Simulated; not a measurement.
# N2Sm4S3, r2SCAN: a self-consistent calculation at fixed positions

Program: an electronic-structure code (development build), plane waves with its own PAW datasets. The cell matches entry 1540305 of the Crystallography Open Database, at 0.997 times its volume per atom.

## Input

Lengths are in Å, energies in eV and positions fractional. Keys for the starting density, mixing and convergence are left out.

```yaml
crystal:
  lattice:
    - [0.0, 3.911785, 0.0]
    - [6.583611, -1.955892, 0.0]
    - [0.160909, 1.955892, -7.794329]
  atoms:
    - { symbol: "N", position: [0.2874, 0.9347, 0.3599] }
    - { symbol: "N", position: [0.7126, 0.0653, 0.6401] }
    - { symbol: Sm, position: [0.2943, 0.73032, 0.14172] }
    - { symbol: Sm, position: [0.7057, 0.26968, 0.85828] }
    - { symbol: S, position: [0.389, 0.5587, 0.7807] }
    - { symbol: S, position: [0.611, 0.4413, 0.2193] }
    - { symbol: S, position: [0.0, 0.0, 0.0] }
    - { symbol: Sm, position: [0.10692, 0.86064, 0.6468] }
    - { symbol: Sm, position: [0.89308, 0.13936, 0.3532] }
kpoints:
  mp_grid: { grid: [5, 3, 3], shift: [0.5, 0.0, 0.5] }
magnetization:
  spin_polarized: false
scf:
  occupations: { method: fermi_dirac }
  lower_state_search: standard
hamiltonian:
  pseudopotentials: { kind: paw }
  xc: r2scan
basis:
  ecutwfc: 500
```

## Result

- Free energy: -36517.8544 eV per cell, -4057.5394 eV per atom (its zero depends on the PAW datasets)
- Energy extrapolated to zero smearing: -36517.5105 eV per cell
- Valence electrons: 92
- k-points at the start of the run: 23
- Spin: not polarised

Electrons near each atom are the smooth valence density's integral over a sphere (radii in Å: N 1.02, Sm 1.40, S 1.32). The spheres may overlap, only waves up to 11 Å⁻¹ are summed, and the values aren't ionic charges.

| Atom | Electrons |
|---|---|
| N 1 | 4.88 |
| N 2 | 4.88 |
| Sm 3 | 13.75 |
| Sm 4 | 13.75 |
| S 5 | 5.40 |
| S 6 | 5.40 |
| S 7 | 5.47 |
| Sm 8 | 13.74 |
| Sm 9 | 13.74 |

Long-wave Fourier components of the smooth valence density, as its integral over the cell times exp(-iG·r), in electrons:

| h k l | d, Å | Re | Im |
|---|---|---|---|
| 0 0 1 | 7.794 | 1.99 | 0.00 |
| 0 1 0 | 6.582 | 18.4 | 0.00 |
| 0 1 1 | 5.081 | -10.4 | 0.00 |
| 0 1 -1 | 4.979 | -17.3 | 0.00 |
| 0 0 2 | 3.897 | -15.2 | 0.00 |
| 1 0 1 | 3.651 | -16.1 | 0.00 |
| 1 -1 0 | 3.651 | -16.1 | 0.00 |
| 1 0 0 | 3.641 | 6.43 | 0.00 |
| 1 -1 1 | 3.641 | 6.43 | 0.00 |
| 0 1 2 | 3.384 | 33.6 | 0.00 |
| 0 1 -2 | 3.324 | -23.9 | 0.00 |
| 0 2 0 | 3.291 | -8.59 | 0.00 |
| 0 2 1 | 3.055 | -17.8 | 0.00 |
| 1 0 2 | 3.049 | -14.6 | 0.00 |

This state isn't known to be the ground state.
